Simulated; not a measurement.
# HoPt3, a composed functional: a self-consistent calculation at fixed positions

Program: an electronic-structure code (development build), plane waves with its own PAW datasets. The cell is a known structure type with other elements put in, at an estimated volume. It was generated, and needn't be a real material.

## Input

Lengths are in Å, energies in eV and positions fractional. Keys for the starting density, mixing and convergence are left out.

```yaml
crystal:
  lattice:
    - [4.117941, 0.0, 0.0]
    - [0.0, 4.117941, 0.0]
    - [0.0, 0.0, 4.117941]
  atoms:
    - { symbol: Ho, position: [0.0, 0.0, 0.0] }
    - { symbol: Pt, position: [0.0, 0.5, 0.5] }
    - { symbol: Pt, position: [0.5, 0.0, 0.5] }
    - { symbol: Pt, position: [0.5, 0.5, 0.0] }
kpoints:
  mp_grid: { grid: [5, 5, 5], shift: [0.5, 0.5, 0.5] }
magnetization:
  spin_polarized: false
scf:
  occupations: { method: gaussian, width: 0.2362 }
  lower_state_search: "off"
hamiltonian:
  pseudopotentials: { kind: paw }
  xc: { exchange: { rpbe: 0.84, b88: 0.16 }, correlation: pbe }
basis:
  ecutwfc: 420
```

## Result

- Free energy: -48957.8204 eV per cell, -12239.4551 eV per atom (its zero depends on the PAW datasets)
- Energy extrapolated to zero smearing: -48957.4405 eV per cell
- Valence electrons: 75
- k-points at the start of the run: 10
- Spin: not polarised

Electrons near each atom are the smooth valence density's integral over a sphere (radii in Å: Ho 1.40, Pt 1.40). The spheres may overlap, only waves up to 11 Å⁻¹ are summed, and the values aren't ionic charges.

| Atom | Electrons |
|---|---|
| Ho 1 | 19.15 |
| Pt 2 | 16.96 |
| Pt 3 | 16.96 |
| Pt 4 | 16.96 |

Long-wave Fourier components of the smooth valence density, as its integral over the cell times exp(-iG·r), in electrons:

| h k l | d, Å | Re | Im |
|---|---|---|---|
| 0 0 1 | 4.118 | 2.60 | 0.00 |
| 0 1 0 | 4.118 | 2.60 | 0.00 |
| 1 0 0 | 4.118 | 2.60 | 0.00 |
| 0 1 1 | 2.912 | 2.71 | 0.00 |
| 0 1 -1 | 2.912 | 2.71 | 0.00 |
| 1 0 1 | 2.912 | 2.71 | 0.00 |
| 1 0 -1 | 2.912 | 2.71 | 0.00 |
| 1 1 0 | 2.912 | 2.71 | 0.00 |
| 1 -1 0 | 2.912 | 2.71 | 0.00 |
| 1 1 1 | 2.377 | 36.2 | 0.00 |
| 1 1 -1 | 2.377 | 36.2 | 0.00 |
| 1 -1 1 | 2.377 | 36.2 | 0.00 |
| 1 -1 -1 | 2.377 | 36.2 | 0.00 |
| 0 0 2 | 2.059 | 29.8 | 0.00 |

This state isn't known to be the ground state.
